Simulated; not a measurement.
# Cs2O4H6, r2SCAN: a self-consistent calculation at fixed positions

Program: an electronic-structure code (development build), plane waves with its own PAW datasets. The cell is strained, with displaced atoms. It was generated, and needn't be a real material.

## Input

Lengths are in Å, energies in eV and positions fractional. Keys for the starting density, mixing and convergence are left out.

```yaml
crystal:
  lattice:
    - [0.032117, 4.201594, 0.038265]
    - [4.227058, 0.032117, -0.032718]
    - [2.187337, 2.049314, -7.614143]
  atoms:
    - { symbol: Cs, position: [0.897027, 0.116258, 0.750974] }
    - { symbol: Cs, position: [0.121385, 0.852315, 0.250483] }
    - { symbol: O, position: [0.694907, 0.46646, 0.07565] }
    - { symbol: O, position: [0.435634, 0.708094, 0.588543] }
    - { symbol: O, position: [0.292975, 0.546399, 0.9102] }
    - { symbol: O, position: [0.532082, 0.295414, 0.414239] }
    - { symbol: H, position: [0.603297, 0.361166, 0.263848] }
    - { symbol: H, position: [0.369862, 0.61053, 0.758849] }
    - { symbol: H, position: [0.497915, 0.48738, 0.003609] }
    - { symbol: H, position: [0.508023, 0.022572, 0.486781] }
    - { symbol: H, position: [0.013967, 0.502827, 0.004569] }
    - { symbol: H, position: [0.514666, 0.515511, 0.50282] }
kpoints:
  mp_grid: { grid: [5, 5, 3], shift: [0.0, 0.5, 0.5] }
magnetization:
  spin_polarized: false
scf:
  occupations: { method: fermi_dirac }
  lower_state_search: "off"
hamiltonian:
  pseudopotentials: { kind: paw }
  xc: r2scan
basis:
  ecutwfc: 500
```

## Result

- Free energy: -13745.5118 eV per cell, -1145.4593 eV per atom (its zero depends on the PAW datasets)
- Energy extrapolated to zero smearing: -13745.5118 eV per cell
- Valence electrons: 48
- k-points at the start of the run: 38
- Spin: not polarised

Electrons near each atom are the smooth valence density's integral over a sphere (radii in Å: Cs 1.40, O 0.95, H 0.66). The spheres may overlap, only waves up to 11 Å⁻¹ are summed, and the values aren't ionic charges.

| Atom | Electrons |
|---|---|
| Cs 1 | 6.71 |
| Cs 2 | 6.71 |
| O 3 | 5.83 |
| O 4 | 5.81 |
| O 5 | 5.89 |
| O 6 | 5.90 |
| H 7 | 0.77 |
| H 8 | 0.81 |
| H 9 | 0.90 |
| H 10 | 0.81 |
| H 11 | 0.73 |
| H 12 | 0.74 |

Long-wave Fourier components of the smooth valence density, as its integral over the cell times exp(-iG·r), in electrons:

| h k l | d, Å | Re | Im |
|---|---|---|---|
| 0 0 1 | 7.615 | 0.19 | 0.49 |
| 0 1 1 | 4.089 | -8.23 | 0.58 |
| 1 0 0 | 4.069 | -8.23 | -1.58 |
| 0 1 0 | 4.056 | -8.92 | 0.97 |
| 1 0 1 | 4.031 | 8.44 | 1.47 |
| 0 0 2 | 3.808 | 2.47 | 0.60 |
| 0 1 2 | 3.273 | -4.69 | -0.83 |
| 1 0 -1 | 3.266 | 4.03 | 0.25 |
| 0 1 -1 | 3.224 | -5.09 | 0.15 |
| 1 0 2 | 3.208 | -5.73 | 0.52 |
| 1 1 1 | 3.003 | 0.88 | 0.15 |
| 1 -1 0 | 2.957 | 0.52 | -0.04 |
| 1 1 0 | 2.795 | 15.4 | 0.87 |
| 1 1 2 | 2.792 | -14.3 | -0.89 |

This state isn't known to be the ground state.
